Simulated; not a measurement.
# SnAs2Se6K2, PBE: a self-consistent calculation at fixed positions

Program: an electronic-structure code (development build), plane waves with its own PAW datasets. The cell is a known structure type with other elements put in, then strained and with its atoms displaced. It was generated, and needn't be a real material.

## Input

Lengths are in Å, energies in eV and positions fractional. Keys for the starting density, mixing and convergence are left out.

```yaml
crystal:
  lattice:
    - [3.660307, 6.312942, 0.137017]
    - [-3.599101, 6.277604, 0.205843]
    - [-0.073816, 0.212302, 7.054175]
  atoms:
    - { symbol: Sn, position: [0.014461, 0.986539, 0.9429] }
    - { symbol: As, position: [0.290073, 0.329576, 0.085545] }
    - { symbol: As, position: [0.658825, 0.637037, 0.894701] }
    - { symbol: Se, position: [0.116911, 0.219147, 0.256215] }
    - { symbol: Se, position: [0.592149, 0.184237, 0.264874] }
    - { symbol: Se, position: [0.268962, 0.643618, 0.22624] }
    - { symbol: Se, position: [0.891244, 0.763645, 0.795409] }
    - { symbol: Se, position: [0.354361, 0.920737, 0.805663] }
    - { symbol: Se, position: [0.787524, 0.372878, 0.718095] }
    - { symbol: K, position: [0.33956, 0.357159, 0.649759] }
    - { symbol: K, position: [0.697184, 0.646087, 0.366237] }
kpoints:
  mp_grid: { grid: [3, 3, 3], shift: [0.0, 0.0, 0.5] }
magnetization:
  spin_polarized: false
scf:
  occupations: { method: fermi_dirac }
  lower_state_search: "off"
hamiltonian:
  pseudopotentials: { kind: paw }
  xc: pbe
basis:
  ecutwfc: 420
```

## Result

- Free energy: -51628.8940 eV per cell, -4693.5358 eV per atom (its zero depends on the PAW datasets)
- Energy extrapolated to zero smearing: -51628.8405 eV per cell
- Valence electrons: 158
- k-points at the start of the run: 14
- Spin: not polarised

Electrons near each atom are the smooth valence density's integral over a sphere (radii in Å: Sn 1.40, As 1.40, Se 1.40, K 1.40). The spheres may overlap, only waves up to 11 Å⁻¹ are summed, and the values aren't ionic charges.

| Atom | Electrons |
|---|---|
| Sn 1 | 12.21 |
| As 2 | 14.41 |
| As 3 | 14.51 |
| Se 4 | 15.23 |
| Se 5 | 15.00 |
| Se 6 | 14.92 |
| Se 7 | 15.12 |
| Se 8 | 15.27 |
| Se 9 | 15.27 |
| K 10 | 7.86 |
| K 11 | 7.85 |

Long-wave Fourier components of the smooth valence density, as its integral over the cell times exp(-iG·r), in electrons:

| h k l | d, Å | Re | Im |
|---|---|---|---|
| 0 0 1 | 7.045 | 30.8 | 4.50 |
| 1 0 0 | 6.315 | -2.48 | -6.52 |
| 1 1 0 | 6.287 | -3.72 | -8.03 |
| 0 1 0 | 6.257 | -9.04 | -5.70 |
| 1 1 1 | 4.830 | 24.8 | -2.82 |
| 0 1 1 | 4.789 | -19.8 | 14.5 |
| 1 0 1 | 4.729 | -23.0 | -1.93 |
| 1 0 -1 | 4.676 | 34.1 | -18.2 |
| 0 1 -1 | 4.575 | 35.7 | 4.76 |
| 1 1 -1 | 4.562 | -22.8 | 0.61 |
| 2 1 0 | 3.646 | 17.4 | -1.76 |
| 1 -1 0 | 3.629 | 20.1 | -12.4 |
| 1 2 0 | 3.613 | 11.8 | 3.76 |
| 0 0 2 | 3.522 | -52.6 | 16.2 |

This state isn't known to be the ground state.
